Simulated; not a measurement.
# K4O16S4, r2SCAN: a self-consistent calculation at fixed positions

Program: an electronic-structure code (development build), plane waves with its own PAW datasets. The cell is disordered. It was generated, and needn't be a real material.

## Input

Lengths are in Å, energies in eV and positions fractional. Keys for the starting density, mixing and convergence are left out.

```yaml
crystal:
  lattice:
    - [7.144221, 1.967783, -0.421008]
    - [-0.669151, 7.222747, 0.751594]
    - [0.230957, 0.159875, 7.05729]
  atoms:
    - { symbol: K, position: [0.516845, 0.102768, 0.191105] }
    - { symbol: K, position: [0.267354, 0.766206, 0.982602] }
    - { symbol: K, position: [0.833471, 0.552999, 0.944982] }
    - { symbol: K, position: [0.699952, 0.450746, 0.452553] }
    - { symbol: O, position: [0.369809, 0.290144, 0.502311] }
    - { symbol: O, position: [0.344979, 0.466929, 0.279902] }
    - { symbol: O, position: [0.963816, 0.05966, 0.962022] }
    - { symbol: O, position: [0.053932, 0.98187, 0.660988] }
    - { symbol: O, position: [0.286418, 0.965018, 0.54714] }
    - { symbol: O, position: [0.162437, 0.515358, 0.744801] }
    - { symbol: O, position: [0.045894, 0.303578, 0.311985] }
    - { symbol: O, position: [0.00017, 0.049789, 0.385133] }
    - { symbol: O, position: [0.293853, 0.555363, 0.519893] }
    - { symbol: O, position: [0.018596, 0.737456, 0.611306] }
    - { symbol: O, position: [0.175535, 0.800204, 0.409989] }
    - { symbol: O, position: [0.145195, 0.204992, 0.563163] }
    - { symbol: O, position: [0.842259, 0.146393, 0.726747] }
    - { symbol: O, position: [0.635169, 0.274214, 0.84194] }
    - { symbol: O, position: [0.733713, 0.952522, 0.887785] }
    - { symbol: O, position: [0.020878, 0.610237, 0.389784] }
    - { symbol: S, position: [0.533602, 0.780705, 0.654281] }
    - { symbol: S, position: [0.775741, 0.94813, 0.54604] }
    - { symbol: S, position: [0.455023, 0.089705, 0.755368] }
    - { symbol: S, position: [0.908115, 0.862204, 0.199355] }
kpoints:
  mp_grid: { grid: [3, 3, 3], shift: [0.0, 0.0, 0.5] }
magnetization:
  spin_polarized: false
scf:
  occupations: { method: gaussian, width: 0.2331 }
  lower_state_search: "off"
hamiltonian:
  pseudopotentials: { kind: paw }
  xc: r2scan
basis:
  ecutwfc: 500
```

## Result

- Free energy: -18824.0235 eV per cell, -784.3343 eV per atom (its zero depends on the PAW datasets)
- Energy extrapolated to zero smearing: -18823.7914 eV per cell
- Valence electrons: 156
- k-points at the start of the run: 14
- Spin: not polarised

Electrons near each atom are the smooth valence density's integral over a sphere (radii in Å: K 1.40, O 0.95, S 1.32). The spheres may overlap, only waves up to 11 Å⁻¹ are summed, and the values aren't ionic charges.

| Atom | Electrons |
|---|---|
| K 1 | 7.84 |
| K 2 | 7.84 |
| K 3 | 7.82 |
| K 4 | 7.84 |
| O 5 | 5.29 |
| O 6 | 5.32 |
| O 7 | 5.30 |
| O 8 | 5.32 |
| O 9 | 5.33 |
| O 10 | 5.28 |
| O 11 | 5.21 |
| O 12 | 5.32 |
| O 13 | 5.19 |
| O 14 | 5.28 |
| O 15 | 5.27 |
| O 16 | 5.20 |
| O 17 | 5.29 |
| O 18 | 5.36 |
| O 19 | 5.35 |
| O 20 | 5.29 |
| S 21 | 5.13 |
| S 22 | 5.04 |
| S 23 | 4.98 |
| S 24 | 4.97 |

Long-wave Fourier components of the smooth valence density, as its integral over the cell times exp(-iG·r), in electrons:

| h k l | d, Å | Re | Im |
|---|---|---|---|
| 1 0 0 | 7.310 | 19.2 | -8.50 |
| 0 1 0 | 7.130 | 13.9 | 0.12 |
| 0 0 1 | 7.004 | -29.3 | 12.8 |
| 1 1 0 | 5.609 | 13.3 | 18.8 |
| 0 1 1 | 5.349 | 3.28 | 12.9 |
| 1 0 -1 | 5.163 | -0.40 | 21.9 |
| 1 0 1 | 4.957 | -15.0 | 20.0 |
| 1 -1 0 | 4.715 | -2.70 | -3.27 |
| 0 1 -1 | 4.705 | 6.21 | -7.05 |
| 1 1 1 | 4.534 | -0.01 | 4.34 |
| 1 1 -1 | 4.238 | -2.78 | -3.17 |
| 1 -1 -1 | 4.128 | -8.66 | 8.10 |
| 1 -1 1 | 3.725 | -15.0 | -0.69 |
| 2 0 0 | 3.655 | -1.39 | -0.20 |

This state isn't known to be the ground state.
